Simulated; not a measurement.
# Zr4O4S4, PBE: a self-consistent calculation at fixed positions

Program: an electronic-structure code (development build), plane waves with its own PAW datasets. The cell is strained, with displaced atoms. It was generated, and needn't be a real material.

## Input

Lengths are in Å, energies in eV and positions fractional. Keys for the starting density, mixing and convergence are left out.

```yaml
crystal:
  lattice:
    - [5.715451, 0.080364, 0.054168]
    - [0.080364, 5.6106, 0.041968]
    - [0.054168, 0.041968, 5.742598]
  atoms:
    - { symbol: Zr, position: [0.30041, 0.300532, 0.300617] }
    - { symbol: Zr, position: [0.195126, 0.689236, 0.810338] }
    - { symbol: Zr, position: [0.807356, 0.196196, 0.696845] }
    - { symbol: Zr, position: [0.693083, 0.80293, 0.191869] }
    - { symbol: O, position: [0.925061, 0.926766, 0.932111] }
    - { symbol: O, position: [0.568554, 0.076298, 0.424602] }
    - { symbol: O, position: [0.418983, 0.569403, 0.077011] }
    - { symbol: O, position: [0.075811, 0.431803, 0.567105] }
    - { symbol: S, position: [0.560113, 0.58557, 0.575962] }
    - { symbol: S, position: [0.941679, 0.434667, 0.05993] }
    - { symbol: S, position: [0.067409, 0.926033, 0.426979] }
    - { symbol: S, position: [0.438581, 0.067003, 0.935484] }
kpoints:
  mp_grid: { grid: [3, 3, 3], shift: [0.0, 0.5, 0.5] }
magnetization:
  spin_polarized: false
scf:
  occupations: { method: gaussian, width: 0.1106 }
  lower_state_search: "off"
hamiltonian:
  pseudopotentials: { kind: paw }
  xc: pbe
basis:
  ecutwfc: 420
```

## Result

- Free energy: -22632.4105 eV per cell, -1886.0342 eV per atom (its zero depends on the PAW datasets)
- Energy extrapolated to zero smearing: -22632.4105 eV per cell
- Valence electrons: 96
- k-points at the start of the run: 14
- Spin: not polarised

Electrons near each atom are the smooth valence density's integral over a sphere (radii in Å: Zr 1.40, O 0.95, S 1.32). The spheres may overlap, only waves up to 11 Å⁻¹ are summed, and the values aren't ionic charges.

| Atom | Electrons |
|---|---|
| Zr 1 | 10.21 |
| Zr 2 | 10.20 |
| Zr 3 | 10.05 |
| Zr 4 | 10.13 |
| O 5 | 5.75 |
| O 6 | 5.72 |
| O 7 | 5.74 |
| O 8 | 5.72 |
| S 9 | 5.53 |
| S 10 | 5.60 |
| S 11 | 5.52 |
| S 12 | 5.56 |

Long-wave Fourier components of the smooth valence density, as the integral over the cell of the density times exp(-iG·r), in electrons:

| h k l | d, Å | Re | Im |
|---|---|---|---|
| 0 0 1 | 5.741 | 1.06 | -0.44 |
| 1 0 0 | 5.713 | 0.19 | -0.91 |
| 0 1 0 | 5.609 | -0.29 | 0.50 |
| 1 0 1 | 4.088 | -0.62 | 11.9 |
| 1 1 0 | 4.060 | -0.96 | 12.6 |
| 0 1 1 | 4.041 | -0.37 | 11.1 |
| 1 0 -1 | 4.013 | 0.89 | -11.7 |
| 0 1 -1 | 3.983 | 0.02 | 12.3 |
| 1 -1 0 | 3.947 | -0.39 | 13.0 |
| 1 1 1 | 3.352 | 3.33 | 20.1 |
| 1 1 -1 | 3.279 | 3.10 | -18.1 |
| 1 -1 1 | 3.257 | 2.82 | -18.5 |
| 1 -1 -1 | 3.248 | 3.85 | 19.0 |
| 0 0 2 | 2.871 | 0.45 | -0.02 |

This state isn't known to be the ground state.
